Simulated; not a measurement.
# Pb2Ga4O8, PBE: a self-consistent calculation at fixed positions

Program: an electronic-structure code (development build), plane waves with its own PAW datasets. The cell is strained, with displaced atoms. It was generated, and needn't be a real material.

## Input

Lengths are in Å, energies in eV and positions fractional. Keys for the starting density, mixing and convergence are left out.

```yaml
crystal:
  lattice:
    - [-8.683105, 0.070618, -0.183697]
    - [0.111825, 0.010028, 5.262719]
    - [0.017107, 4.665777, 2.640411]
  atoms:
    - { symbol: Pb, position: [0.747824, 0.939864, 0.075124] }
    - { symbol: Pb, position: [0.245328, 0.027054, 0.912681] }
    - { symbol: Ga, position: [0.942105, 0.28764, 0.339674] }
    - { symbol: Ga, position: [0.070374, 0.625973, 0.633168] }
    - { symbol: Ga, position: [0.546437, 0.289894, 0.332574] }
    - { symbol: Ga, position: [0.439447, 0.597541, 0.689491] }
    - { symbol: O, position: [0.957894, 0.6555, 0.354232] }
    - { symbol: O, position: [0.061727, 0.011075, 0.626302] }
    - { symbol: O, position: [0.552966, 0.63484, 0.365259] }
    - { symbol: O, position: [0.429869, 0.974869, 0.625683] }
    - { symbol: O, position: [0.995876, 0.314643, 0.014894] }
    - { symbol: O, position: [0.495481, 0.333078, 0.993757] }
    - { symbol: O, position: [0.744325, 0.138349, 0.38007] }
    - { symbol: O, position: [0.233692, 0.497328, 0.643708] }
kpoints:
  mp_grid: { grid: [2, 4, 4], shift: [0.5, 0.0, 0.0] }
magnetization:
  spin_polarized: false
scf:
  occupations: { method: fermi_dirac }
  lower_state_search: "off"
hamiltonian:
  pseudopotentials: { kind: paw }
  xc: pbe
basis:
  ecutwfc: 420
```

## Result

- Free energy: -43484.9408 eV per cell, -3106.0672 eV per atom (its zero depends on the PAW datasets)
- Energy extrapolated to zero smearing: -43484.9408 eV per cell
- Valence electrons: 128
- k-points at the start of the run: 16
- Spin: not polarised

Electrons near each atom are the smooth valence density's integral over a sphere (radii in Å: Pb 1.40, Ga 1.40, O 0.95). The spheres may overlap, only waves up to 11 Å⁻¹ are summed, and the values aren't ionic charges.

| Atom | Electrons |
|---|---|
| Pb 1 | 11.87 |
| Pb 2 | 12.01 |
| Ga 3 | 13.41 |
| Ga 4 | 14.07 |
| Ga 5 | 13.24 |
| Ga 6 | 13.85 |
| O 7 | 5.76 |
| O 8 | 5.70 |
| O 9 | 5.69 |
| O 10 | 5.72 |
| O 11 | 5.73 |
| O 12 | 5.91 |
| O 13 | 5.73 |
| O 14 | 5.96 |

Long-wave Fourier components of the smooth valence density, as the integral over the cell of the density times exp(-iG·r), in electrons:

| h k l | d, Å | Re | Im |
|---|---|---|---|
| 1 0 0 | 8.676 | 0.32 | -3.15 |
| 0 0 1 | 4.660 | -15.1 | -0.19 |
| 0 1 1 | 4.589 | -2.57 | -9.30 |
| 0 1 0 | 4.572 | -4.27 | -9.80 |
| 2 0 0 | 4.338 | 27.1 | -1.63 |
| 1 0 1 | 4.134 | 31.9 | -0.04 |
| 1 -1 0 | 4.122 | -6.28 | 6.14 |
| 1 -1 -1 | 4.106 | 13.5 | -5.60 |
| 1 0 -1 | 4.077 | -37.4 | 3.34 |
| 1 1 1 | 4.009 | -6.76 | -4.89 |
| 1 1 0 | 3.972 | 10.4 | 6.91 |
| 2 -1 0 | 3.220 | -31.6 | 6.55 |
| 2 0 1 | 3.202 | -21.1 | -1.93 |
| 2 -1 -1 | 3.199 | -25.7 | 1.27 |

This state isn't known to be the ground state.
